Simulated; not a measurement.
# Tl3F6Mo, PBE: a self-consistent calculation at fixed positions

Program: an electronic-structure code (development build), plane waves with its own PAW datasets. The cell is a known structure type with other elements put in, then strained and with its atoms displaced. It was generated, and needn't be a real material.

## Input

Lengths are in Å, energies in eV and positions fractional. Keys for the starting density, mixing and convergence are left out.

```yaml
crystal:
  lattice:
    - [-0.073012, 4.472594, 4.382583]
    - [4.283737, -0.00648, 4.316051]
    - [4.275236, 4.397561, 0.002021]
  atoms:
    - { symbol: Tl, position: [0.491682, 0.49135, 0.518783] }
    - { symbol: Tl, position: [0.244357, 0.246, 0.255146] }
    - { symbol: Tl, position: [0.750533, 0.751679, 0.751921] }
    - { symbol: F, position: [0.792735, 0.207943, 0.2128] }
    - { symbol: F, position: [0.205204, 0.788434, 0.224591] }
    - { symbol: F, position: [0.21908, 0.787091, 0.777623] }
    - { symbol: F, position: [0.792221, 0.217581, 0.773869] }
    - { symbol: F, position: [0.211694, 0.206303, 0.787727] }
    - { symbol: F, position: [0.777025, 0.77009, 0.22133] }
    - { symbol: Mo, position: [0.003221, 0.004182, 0.996051] }
kpoints:
  mp_grid: { grid: [4, 4, 4], shift: [0.5, 0.5, 0.0] }
magnetization:
  spin_polarized: false
scf:
  occupations: { method: fermi_dirac }
  lower_state_search: "off"
hamiltonian:
  pseudopotentials: { kind: paw }
  xc: pbe
basis:
  ecutwfc: 420
```

## Result

- Free energy: -44138.2781 eV per cell, -4413.8278 eV per atom (its zero depends on the PAW datasets)
- Energy extrapolated to zero smearing: -44138.0901 eV per cell
- Valence electrons: 95
- k-points at the start of the run: 32
- Spin: not polarised

Electrons near each atom are the smooth valence density's integral over a sphere (radii in Å: Tl 1.40, F 0.96, Mo 1.40). The spheres may overlap, only waves up to 11 Å⁻¹ are summed, and the values aren't ionic charges.

| Atom | Electrons |
|---|---|
| Tl 1 | 11.26 |
| Tl 2 | 11.13 |
| Tl 3 | 11.13 |
| F 4 | 6.80 |
| F 5 | 6.75 |
| F 6 | 6.78 |
| F 7 | 6.75 |
| F 8 | 6.83 |
| F 9 | 6.72 |
| Mo 10 | 14.20 |

Long-wave Fourier components of the smooth valence density, as its integral over the cell times exp(-iG·r), in electrons:

| h k l | d, Å | Re | Im |
|---|---|---|---|
| 1 0 0 | 5.125 | 10.3 | -0.70 |
| 0 1 0 | 5.021 | 9.71 | -0.59 |
| 1 1 1 | 5.011 | 8.19 | 0.13 |
| 0 0 1 | 5.010 | 7.90 | 1.42 |
| 1 0 1 | 4.437 | 14.5 | -0.60 |
| 1 1 0 | 4.348 | 14.4 | -1.53 |
| 0 1 1 | 4.315 | 14.6 | -0.43 |
| 2 1 1 | 3.130 | 20.6 | -1.30 |
| 1 -1 0 | 3.123 | 21.0 | -0.03 |
| 1 0 -1 | 3.085 | 20.0 | 1.47 |
| 0 1 -1 | 3.082 | 19.7 | 0.30 |
| 1 1 2 | 3.065 | 19.6 | -0.96 |
| 1 2 1 | 3.040 | 19.9 | -2.00 |
| 2 0 1 | 2.693 | -1.63 | -0.18 |

This state isn't known to be the ground state.
